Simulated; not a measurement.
# I6Ti2, PBE with spin-orbit coupling: a self-consistent calculation at fixed positions

Program: an electronic-structure code (development build), plane waves with its own PAW datasets. The cell is strained, with displaced atoms. It was generated, and needn't be a real material.

## Input

Lengths are in Å, energies in eV and positions fractional. Keys for the starting density, mixing and convergence are left out.

```yaml
crystal:
  lattice:
    - [7.06628, -0.016794, -0.00384]
    - [-3.547685, 6.102403, -0.001284]
    - [-0.003501, -0.003372, 6.408533]
  atoms:
    - { symbol: I, position: [0.314923, 0.997085, 0.244388] }
    - { symbol: I, position: [0.325312, 0.321348, 0.752924] }
    - { symbol: I, position: [0.008986, 0.325043, 0.251005] }
    - { symbol: I, position: [0.686434, 0.993789, 0.74022] }
    - { symbol: I, position: [0.683559, 0.687502, 0.248744] }
    - { symbol: I, position: [0.003743, 0.683764, 0.748035] }
    - { symbol: Ti, position: [0.006884, 0.997999, 0.001597], spin: 1, spin_axis: [1.0, 0.0, 0.0] }
    - { symbol: Ti, position: [0.003757, 0.996256, 0.509102], spin: 1, spin_axis: [-0.5, 0.86602, 0.0] }
kpoints:
  mp_grid: { grid: [3, 3, 3], shift: [0.0, 0.5, 0.5] }
magnetization:
  noncollinear: true
  spin_orbit: true
scf:
  occupations: { method: fermi_dirac }
hamiltonian:
  pseudopotentials: { kind: paw_fr }
  xc: pbe
basis:
  ecutwfc: 420
```

## Result

- Free energy: -50101.4799 eV per cell, -6262.6850 eV per atom (its zero depends on the PAW datasets)
- Energy extrapolated to zero smearing: -50101.3848 eV per cell
- Valence electrons: 126
- k-points at the start of the run: 27
- Spin: spinor wavefunctions
- Total spin moment of the cell: about (0.0, 0.0, 0.0) μB

Electrons near each atom are the smooth valence density's integral over a sphere (radii in Å: I 1.40, Ti 1.40). The spheres may overlap, only waves up to 11 Å⁻¹ are summed, and the values aren't ionic charges. The spin moments are the program's own, under a smooth weight round each atom that overlaps its neighbours', so an atom can show some of a neighbour's spin and they needn't add up to the total.

| Atom | Electrons | Spin moment (x, y, z), μB |
|---|---|---|
| I 1 | 15.15 | 0.00, 0.00, 0.00 |
| I 2 | 15.14 | 0.00, 0.00, 0.00 |
| I 3 | 15.12 | 0.00, 0.00, 0.00 |
| I 4 | 15.14 | 0.00, 0.00, 0.00 |
| I 5 | 15.14 | 0.00, 0.00, 0.00 |
| I 6 | 15.15 | 0.00, 0.00, 0.00 |
| Ti 7 | 10.85 | 0.31, -0.16, 0.00 |
| Ti 8 | 10.87 | -0.29, 0.17, 0.00 |

Long-wave Fourier components of the smooth valence density, as its integral over the cell times exp(-iG·r), in electrons:

| h k l | d, Å | Re | Im |
|---|---|---|---|
| 0 0 1 | 6.409 | -0.26 | 0.45 |
| 1 -1 0 | 6.126 | 26.6 | -0.52 |
| 1 0 0 | 6.101 | 25.8 | -1.46 |
| 0 1 0 | 6.094 | 25.4 | 1.87 |
| 1 -1 -1 | 4.429 | 0.18 | -2.15 |
| 1 -1 1 | 4.427 | 0.91 | -0.23 |
| 1 0 -1 | 4.422 | 0.58 | -1.35 |
| 0 1 -1 | 4.418 | -0.34 | -0.74 |
| 1 0 1 | 4.415 | -1.10 | -1.56 |
| 0 1 1 | 4.414 | -0.39 | 0.10 |
| 2 -1 0 | 3.533 | -19.3 | -0.03 |
| 1 -2 0 | 3.529 | -15.9 | -1.11 |
| 1 1 0 | 3.515 | -17.9 | 1.06 |
| 0 0 2 | 3.204 | -49.0 | -3.02 |

This state isn't known to be the ground state.
